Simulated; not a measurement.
# S4Cs2Pd3, r2SCANh: a self-consistent calculation at fixed positions

Program: an electronic-structure code (development build), plane waves with its own PAW datasets. The cell is strained, with displaced atoms. It was generated, and needn't be a real material.

## Input

Lengths are in Å, energies in eV and positions fractional. Keys for the starting density, mixing and convergence are left out.

```yaml
crystal:
  lattice:
    - [3.274831, -0.146265, 5.45968]
    - [3.404849, -7.282546, 0.11713]
    - [3.226306, 0.008162, -5.429463]
  atoms:
    - { symbol: S, position: [0.600578, 0.229139, 0.257358] }
    - { symbol: S, position: [0.247303, 0.193152, 0.611657] }
    - { symbol: S, position: [0.454584, 0.792088, 0.783794] }
    - { symbol: S, position: [0.726034, 0.775422, 0.402378] }
    - { symbol: Cs, position: [0.117121, 0.735929, 0.117179] }
    - { symbol: Cs, position: [0.81626, 0.332277, 0.84414] }
    - { symbol: Pd, position: [0.509104, 0.994416, 0.495589] }
    - { symbol: Pd, position: [0.005999, 0.011375, 0.473853] }
    - { symbol: Pd, position: [0.48453, 0.019471, 0.998722] }
kpoints:
  mp_grid: { grid: [2, 2, 2], shift: [0, 0, 0] }
magnetization:
  spin_polarized: false
scf:
  occupations: { method: fermi_dirac, width: 0.0124 }
hamiltonian:
  pseudopotentials: { kind: paw }
  xc: r2scanh
basis:
  ecutwfc: 500
```

## Result

The hybrid ran on the mesh above. Its free energy and density were then corrected to a 4×3×4 mesh, by adding the change that an r2SCAN run showed between the two meshes.

- Free energy: -35957.4228 eV per cell, -3995.2692 eV per atom (its zero depends on the PAW datasets)
- Valence electrons: 96
- k-points at the start of the run: 8
- Spin: not polarised

Electrons near each atom are the smooth valence density's integral over a sphere (radii in Å: S 1.32, Cs 1.40, Pd 1.40). The spheres may overlap, only waves up to 11 Å⁻¹ are summed, and the values aren't ionic charges.

| Atom | Electrons |
|---|---|
| S 1 | 5.36 |
| S 2 | 5.62 |
| S 3 | 5.32 |
| S 4 | 5.38 |
| Cs 5 | 6.69 |
| Cs 6 | 6.68 |
| Pd 7 | 17.38 |
| Pd 8 | 17.41 |
| Pd 9 | 17.64 |

Long-wave Fourier components of the smooth valence density, as the integral over the cell of the density times exp(-iG·r), in electrons:

| h k l | d, Å | Re | Im |
|---|---|---|---|
| 0 1 0 | 7.207 | 50.0 | -1.55 |
| 1 0 -1 | 5.443 | -13.2 | 0.94 |
| 1 1 0 | 5.311 | -15.0 | -3.21 |
| 0 1 1 | 5.225 | -14.3 | -2.86 |
| 0 0 1 | 5.148 | -14.0 | -1.71 |
| 1 0 0 | 5.131 | -17.2 | 1.69 |
| 1 1 -1 | 4.403 | -18.3 | 6.07 |
| 1 -1 -1 | 4.286 | -19.2 | -4.06 |
| 1 2 0 | 3.741 | -17.5 | -1.89 |
| 0 2 1 | 3.675 | -17.6 | -0.38 |
| 0 2 0 | 3.603 | 20.7 | -1.69 |
| 0 1 -1 | 3.596 | -18.4 | 3.34 |
| 1 -1 0 | 3.558 | -17.2 | -4.01 |
| 1 1 1 | 3.248 | 5.09 | -1.01 |

This state isn't known to be the ground state.
